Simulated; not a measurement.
# PbRb2Cl6, a composed functional: a self-consistent calculation at fixed positions

Program: an electronic-structure code (development build), plane waves with its own PAW datasets. The cell is strained, with displaced atoms. It was generated, and needn't be a real material.

## Input

Lengths are in Å, energies in eV and positions fractional. Keys for the starting density, mixing and convergence are left out.

```yaml
crystal:
  lattice:
    - [0.081366, 5.17469, 5.038469]
    - [5.040893, 0.029157, 5.090679]
    - [5.104638, 5.290645, -0.034588]
  atoms:
    - { symbol: Pb, position: [0.98374, 0.040225, 0.00809] }
    - { symbol: Rb, position: [0.275094, 0.261514, 0.226147] }
    - { symbol: Rb, position: [0.770207, 0.734119, 0.733063] }
    - { symbol: Cl, position: [0.735883, 0.253448, 0.254128] }
    - { symbol: Cl, position: [0.273828, 0.738965, 0.253292] }
    - { symbol: Cl, position: [0.22378, 0.747504, 0.786297] }
    - { symbol: Cl, position: [0.761609, 0.242963, 0.746874] }
    - { symbol: Cl, position: [0.232783, 0.246916, 0.757431] }
    - { symbol: Cl, position: [0.767652, 0.760176, 0.20386] }
kpoints:
  mp_grid: { grid: [2, 2, 2], shift: [0, 0, 0] }
magnetization:
  spin_polarized: false
scf:
  occupations: { method: cold, width: 0.0506 }
hamiltonian:
  pseudopotentials: { kind: paw }
  xc: { preset: r2scan0, exx: 0.367 }
basis:
  ecutwfc: 500
```

## Result

The hybrid ran on the mesh above. Its free energy and density were then corrected to a 3×3×3 mesh, by adding the change that an r2SCAN run showed between the two meshes.

- Free energy: -24984.8980 eV per cell, -2776.0998 eV per atom (its zero depends on the PAW datasets)
- Valence electrons: 74
- k-points at the start of the run: 8
- Spin: not polarised

Electrons near each atom are the smooth valence density's integral over a sphere (radii in Å: Pb 1.40, Rb 1.40, Cl 1.28). The spheres may overlap, only waves up to 11 Å⁻¹ are summed, and the values aren't ionic charges.

| Atom | Electrons |
|---|---|
| Pb 1 | 12.02 |
| Rb 2 | 7.44 |
| Rb 3 | 7.43 |
| Cl 4 | 6.27 |
| Cl 5 | 6.19 |
| Cl 6 | 6.22 |
| Cl 7 | 6.23 |
| Cl 8 | 6.28 |
| Cl 9 | 6.21 |

Long-wave Fourier components of the smooth valence density, as the integral over the cell of the density times exp(-iG·r), in electrons:

| h k l | d, Å | Re | Im |
|---|---|---|---|
| 0 0 1 | 5.980 | 14.6 | -0.43 |
| 1 1 1 | 5.928 | 12.0 | -2.05 |
| 0 1 0 | 5.883 | 9.89 | -2.58 |
| 1 0 0 | 5.804 | 12.3 | 1.19 |
| 1 0 1 | 5.216 | 8.65 | 3.36 |
| 1 1 0 | 5.081 | 8.90 | 1.08 |
| 0 1 1 | 5.031 | 8.42 | -1.87 |
| 1 1 2 | 3.673 | 9.54 | 2.64 |
| 0 1 -1 | 3.671 | 9.95 | -1.13 |
| 2 1 1 | 3.609 | 9.91 | -0.65 |
| 1 2 1 | 3.582 | 8.97 | -4.29 |
| 1 -1 0 | 3.571 | 9.33 | 1.99 |
| 1 0 -1 | 3.568 | 10.2 | -3.48 |
| 1 0 2 | 3.166 | 11.0 | 0.18 |

This state isn't known to be the ground state.
